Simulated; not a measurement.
# ScF2Cu, PBE0: a self-consistent calculation at fixed positions

Program: an electronic-structure code (development build), plane waves with its own PAW datasets. The cell is a known structure type with other elements put in, at an estimated volume. It was generated, and needn't be a real material.

## Input

Lengths are in Å, energies in eV and positions fractional. Keys for the starting density, mixing and convergence are left out.

```yaml
crystal:
  lattice:
    - [1.65924473, 2.87389046, 0.0]
    - [-1.65924473, 2.87389046, 0.0]
    - [-1.65924473, 0.9579605, 5.87877679]
  atoms:
    - { symbol: Sc, position: [0.5, 0.0, 0.5], spin: 0.0 }
    - { symbol: F, position: [0.1052, 0.7896, 0.3156], spin: 0.0 }
    - { symbol: F, position: [0.8948, 0.2104, 0.6844], spin: 0.0 }
    - { symbol: Cu, position: [0.0, 0.0, 0.0], spin: 1.0 }
kpoints:
  mp_grid: { grid: [4, 4, 2], shift: [0, 0, 0] }
magnetization:
  spin_polarized: true
scf:
  occupations: { method: gaussian, width: 0.0459 }
hamiltonian:
  pseudopotentials: { kind: paw }
  xc: pbe0
basis:
  ecutwfc: 420
```

## Result

The hybrid ran on the mesh above. Its free energy and density were then corrected to a 6×7×3 mesh, by adding the change that a PBE run showed between the two meshes.

- Free energy: -10377.8130 eV per cell, -2594.4532 eV per atom (its zero depends on the PAW datasets)
- Valence electrons: 44
- k-points at the start of the run: 14
- Spin: collinear
- Total spin moment of the cell: about 1.0 μB

Electrons near each atom are the smooth valence density's integral over a sphere (radii in Å: Sc 1.40, F 0.96, Cu 1.40). The spheres may overlap, only waves up to 11 Å⁻¹ are summed, and the values aren't ionic charges. The spin moments are the program's own, from other spheres that don't overlap.

| Atom | Electrons | Spin moment, μB |
|---|---|---|
| Sc 1 | 9.75 | 0.61 |
| F 2 | 6.83 | 0.02 |
| F 3 | 6.83 | 0.02 |
| Cu 4 | 18.86 | 0.00 |

Long-wave Fourier components of the smooth valence density, as its integral over the cell times exp(-iG·r), in electrons:

| h k l | d, Å | Re | Im |
|---|---|---|---|
| 0 0 1 | 5.879 | 3.29 | 0.00 |
| 0 0 2 | 2.939 | 13.7 | 0.00 |
| 0 1 1 | 2.837 | 16.6 | 0.00 |
| 1 0 0 | 2.837 | 16.5 | 0.00 |
| 1 1 0 | 2.837 | 16.5 | 0.00 |
| 0 1 0 | 2.732 | 22.3 | 0.00 |
| 1 0 -1 | 2.732 | 22.4 | 0.00 |
| 1 1 1 | 2.732 | 22.4 | 0.00 |
| 1 0 1 | 2.408 | 9.98 | 0.00 |
| 1 1 -1 | 2.408 | 9.99 | 0.00 |
| 0 1 2 | 2.408 | 9.77 | 0.00 |
| 0 1 -1 | 2.228 | -1.19 | 0.00 |
| 1 0 -2 | 2.228 | -1.14 | 0.00 |
| 1 1 2 | 2.228 | -1.14 | 0.00 |

This state isn't known to be the ground state.
